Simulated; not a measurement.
# Rb2KF6Te, a composed functional: a self-consistent calculation at fixed positions

Program: an electronic-structure code (development build), plane waves with its own PAW datasets. The cell is a crystal's, with a point defect. It was generated, and needn't be a real material.

## Input

Lengths are in Å, energies in eV and positions fractional. Keys for the starting density, mixing and convergence are left out.

```yaml
crystal:
  lattice:
    - [0.073685, 4.435204, 4.520135]
    - [4.388771, 0.050055, 4.543765]
    - [4.434975, 4.505038, 0.00385]
  atoms:
    - { symbol: Rb, position: [0.242754, 0.217789, 0.275971] }
    - { symbol: Rb, position: [0.745878, 0.730206, 0.782318] }
    - { symbol: K, position: [0.505992, 0.488668, 0.4871] }
    - { symbol: F, position: [0.776476, 0.190496, 0.250269] }
    - { symbol: F, position: [0.259228, 0.749533, 0.223444] }
    - { symbol: F, position: [0.23683, 0.777817, 0.767504] }
    - { symbol: F, position: [0.810616, 0.199282, 0.767914] }
    - { symbol: F, position: [0.225027, 0.214388, 0.783801] }
    - { symbol: F, position: [0.793572, 0.75682, 0.19753] }
    - { symbol: Te, position: [0.017299, 0.014478, 0.984759] }
kpoints:
  mp_grid: { grid: [2, 2, 2], shift: [0, 0, 0] }
magnetization:
  spin_polarized: false
scf:
  occupations: { method: fermi_dirac }
hamiltonian:
  pseudopotentials: { kind: paw }
  xc:
    exchange: pbe
    correlation: pbe
    exx: { coeff: 0.132, omega: 0.239 }
total_charge: 1
basis:
  ecutwfc: 420
```

## Result

The hybrid ran on the mesh above. Its free energy and density were then corrected to a 4×4×4 mesh, by adding the change that a PBE run showed between the two meshes.

- Free energy: -19919.5703 eV per cell, -1991.9570 eV per atom (its zero depends on the PAW datasets)
- Valence electrons: 84
- k-points at the start of the run: 8
- Spin: not polarised

Electrons near each atom are the smooth valence density's integral over a sphere (radii in Å: Rb 1.40, K 1.40, F 0.96, Te 1.40). The spheres may overlap, only waves up to 11 Å⁻¹ are summed, and the values aren't ionic charges.

| Atom | Electrons |
|---|---|
| Rb 1 | 7.43 |
| Rb 2 | 7.43 |
| K 3 | 7.98 |
| F 4 | 6.78 |
| F 5 | 6.73 |
| F 6 | 6.76 |
| F 7 | 6.79 |
| F 8 | 6.82 |
| F 9 | 6.71 |
| Te 10 | 14.73 |

Long-wave Fourier components of the smooth valence density, as its integral over the cell times exp(-iG·r), in electrons:

| h k l | d, Å | Re | Im |
|---|---|---|---|
| 1 1 1 | 5.187 | 10.0 | -2.02 |
| 0 0 1 | 5.181 | 11.7 | 0.56 |
| 0 1 0 | 5.107 | 13.2 | -0.45 |
| 1 0 0 | 5.071 | 11.9 | -1.73 |
| 1 1 0 | 4.530 | 19.7 | -4.89 |
| 1 0 1 | 4.444 | 19.9 | 2.95 |
| 0 1 1 | 4.374 | 19.2 | 5.03 |
| 0 1 -1 | 3.179 | 13.0 | 1.26 |
| 2 1 1 | 3.165 | 13.5 | 0.73 |
| 1 1 2 | 3.160 | 12.7 | 1.73 |
| 1 2 1 | 3.156 | 13.6 | -0.82 |
| 1 0 -1 | 3.137 | 13.1 | -2.33 |
| 1 -1 0 | 3.076 | 14.1 | 1.87 |
| 2 2 1 | 2.726 | 5.20 | -3.57 |

This state isn't known to be the ground state.
